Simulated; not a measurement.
# As4Nd2Ni4, PBE: a self-consistent calculation at fixed positions

Program: an electronic-structure code (development build), plane waves with its own PAW datasets. The cell is strained, with displaced atoms. It was generated, and needn't be a real material.

## Input

Lengths are in Å, energies in eV and positions fractional. Keys for the starting density, mixing and convergence are left out.

```yaml
crystal:
  lattice:
    - [4.047972, -0.015976, -0.000537]
    - [-0.015976, 4.043774, 0.016586]
    - [-0.001309, 0.04041, 9.790124]
  atoms:
    - { symbol: As, position: [0.619899, 0.194454, 0.488098] }
    - { symbol: As, position: [0.254207, 0.743765, 0.487747] }
    - { symbol: As, position: [0.287709, 0.193106, 0.872287] }
    - { symbol: As, position: [0.684502, 0.765809, 0.125022] }
    - { symbol: Nd, position: [0.285706, 0.268925, 0.236805] }
    - { symbol: Nd, position: [0.714081, 0.695898, 0.729676] }
    - { symbol: Ni, position: [0.685728, 0.240404, 0.997087] }
    - { symbol: Ni, position: [0.281203, 0.679224, 0.99023] }
    - { symbol: Ni, position: [0.24506, 0.276674, 0.622633] }
    - { symbol: Ni, position: [0.73709, 0.717657, 0.351306] }
kpoints:
  mp_grid: { grid: [5, 5, 2], shift: [0.5, 0.0, 0.0] }
magnetization:
  spin_polarized: false
scf:
  occupations: { method: fermi_dirac }
  lower_state_search: "off"
hamiltonian:
  pseudopotentials: { kind: paw }
  xc: pbe
basis:
  ecutwfc: 420
```

## Result

- Free energy: -57446.9816 eV per cell, -5744.6982 eV per atom (its zero depends on the PAW datasets)
- Energy extrapolated to zero smearing: -57446.3898 eV per cell
- Valence electrons: 160
- k-points at the start of the run: 26
- Spin: not polarised

Electrons near each atom are the smooth valence density's integral over a sphere (radii in Å: As 1.40, Nd 1.40, Ni 1.38). The spheres may overlap, only waves up to 11 Å⁻¹ are summed, and the values aren't ionic charges.

| Atom | Electrons |
|---|---|
| As 1 | 14.77 |
| As 2 | 14.51 |
| As 3 | 14.69 |
| As 4 | 14.69 |
| Nd 5 | 11.70 |
| Nd 6 | 11.62 |
| Ni 7 | 18.23 |
| Ni 8 | 18.12 |
| Ni 9 | 18.28 |
| Ni 10 | 18.08 |

Long-wave Fourier components of the smooth valence density, as its integral over the cell times exp(-iG·r), in electrons:

| h k l | d, Å | Re | Im |
|---|---|---|---|
| 0 0 1 | 9.790 | 2.96 | -2.56 |
| 0 0 2 | 4.895 | 32.4 | 1.41 |
| 1 0 0 | 4.048 | -30.3 | -5.38 |
| 0 1 0 | 4.044 | -6.49 | -0.66 |
| 0 1 1 | 3.748 | 19.7 | -0.95 |
| 1 0 -1 | 3.741 | -26.8 | -0.46 |
| 1 0 1 | 3.740 | 17.2 | 5.51 |
| 0 1 -1 | 3.727 | -22.8 | -1.67 |
| 0 0 3 | 3.263 | 16.0 | 4.30 |
| 0 1 2 | 3.130 | -5.74 | -1.73 |
| 1 0 -2 | 3.120 | -7.02 | -7.15 |
| 1 0 2 | 3.119 | -17.7 | -8.79 |
| 0 1 -2 | 3.105 | 9.06 | -7.17 |
| 1 -1 0 | 2.872 | 13.5 | -1.34 |

This state isn't known to be the ground state.
